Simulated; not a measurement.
# Au2ErSi2, r2SCAN with spin-orbit coupling: a self-consistent calculation at fixed positions

Program: an electronic-structure code (development build), plane waves with its own PAW datasets. The cell is a known structure type with other elements put in, at an estimated volume. It was generated, and needn't be a real material.

## Input

Lengths are in Å, energies in eV and positions fractional. Keys for the starting density, mixing and convergence are left out.

```yaml
crystal:
  lattice:
    - [0.0, 4.306828, 0.0]
    - [4.306828, 0.0, 0.0]
    - [2.153414, 2.153414, -5.002531]
  atoms:
    - { symbol: Au, position: [0.75, 0.25, 0.5] }
    - { symbol: Au, position: [0.25, 0.75, 0.5] }
    - { symbol: Er, position: [0.0, 0.0, 0.0], spin: 3, spin_axis: [0.36769, 0.36769, -0.85417] }
    - { symbol: Si, position: [0.39, 0.39, 0.22] }
    - { symbol: Si, position: [0.61, 0.61, 0.78] }
kpoints:
  mp_grid: { grid: [5, 5, 4], shift: [0.5, 0.5, 0.5] }
magnetization:
  noncollinear: true
  spin_orbit: true
scf:
  occupations: { method: fermi_dirac }
hamiltonian:
  pseudopotentials: { kind: paw_fr }
  xc: r2scan
basis:
  ecutwfc: 500
```

## Result

- Free energy: -39635.3521 eV per cell, -7927.0704 eV per atom (its zero depends on the PAW datasets)
- Energy extrapolated to zero smearing: -39635.3031 eV per cell
- Valence electrons: 68
- k-points at the start of the run: 30
- Spin: spinor wavefunctions
- Total spin moment of the cell: about (1.0, 1.0, -2.3) μB

Electrons near each atom are the smooth valence density's integral over a sphere (radii in Å: Au 1.40, Er 1.40, Si 1.40). The spheres may overlap, only waves up to 11 Å⁻¹ are summed, and the values aren't ionic charges. The spin moments are the program's own, under a smooth weight round each atom that overlaps its neighbours', so an atom can show some of a neighbour's spin and they needn't add up to the total.

| Atom | Electrons | Spin moment (x, y, z), μB |
|---|---|---|
| Au 1 | 18.06 | 0.00, 0.00, 0.01 |
| Au 2 | 18.06 | 0.00, 0.00, 0.01 |
| Er 3 | 19.75 | 0.97, 0.97, -2.26 |
| Si 4 | 3.66 | 0.00, 0.00, 0.01 |
| Si 5 | 3.66 | 0.00, 0.00, 0.01 |

Long-wave Fourier components of the smooth valence density, as the integral over the cell of the density times exp(-iG·r), in electrons:

| h k l | d, Å | Re | Im |
|---|---|---|---|
| 0 0 1 | 5.003 | -12.2 | 0.00 |
| 0 1 0 | 3.956 | 13.7 | 0.00 |
| 0 1 1 | 3.956 | 13.7 | 0.00 |
| 1 0 0 | 3.956 | 13.7 | 0.00 |
| 1 0 1 | 3.956 | 13.7 | 0.00 |
| 1 1 1 | 3.045 | -7.05 | 0.00 |
| 1 -1 0 | 3.045 | -7.05 | 0.00 |
| 0 1 2 | 2.637 | 13.7 | 0.00 |
| 0 1 -1 | 2.637 | 13.7 | 0.00 |
| 1 0 2 | 2.637 | 13.7 | 0.00 |
| 1 0 -1 | 2.637 | 13.7 | 0.00 |
| 1 1 0 | 2.601 | 33.6 | 0.00 |
| 1 1 2 | 2.601 | 33.5 | 0.00 |
| 1 -1 1 | 2.601 | 33.6 | 0.00 |

This state isn't known to be the ground state. An open f shell has many self-consistent states, and a run often ends in a higher one.
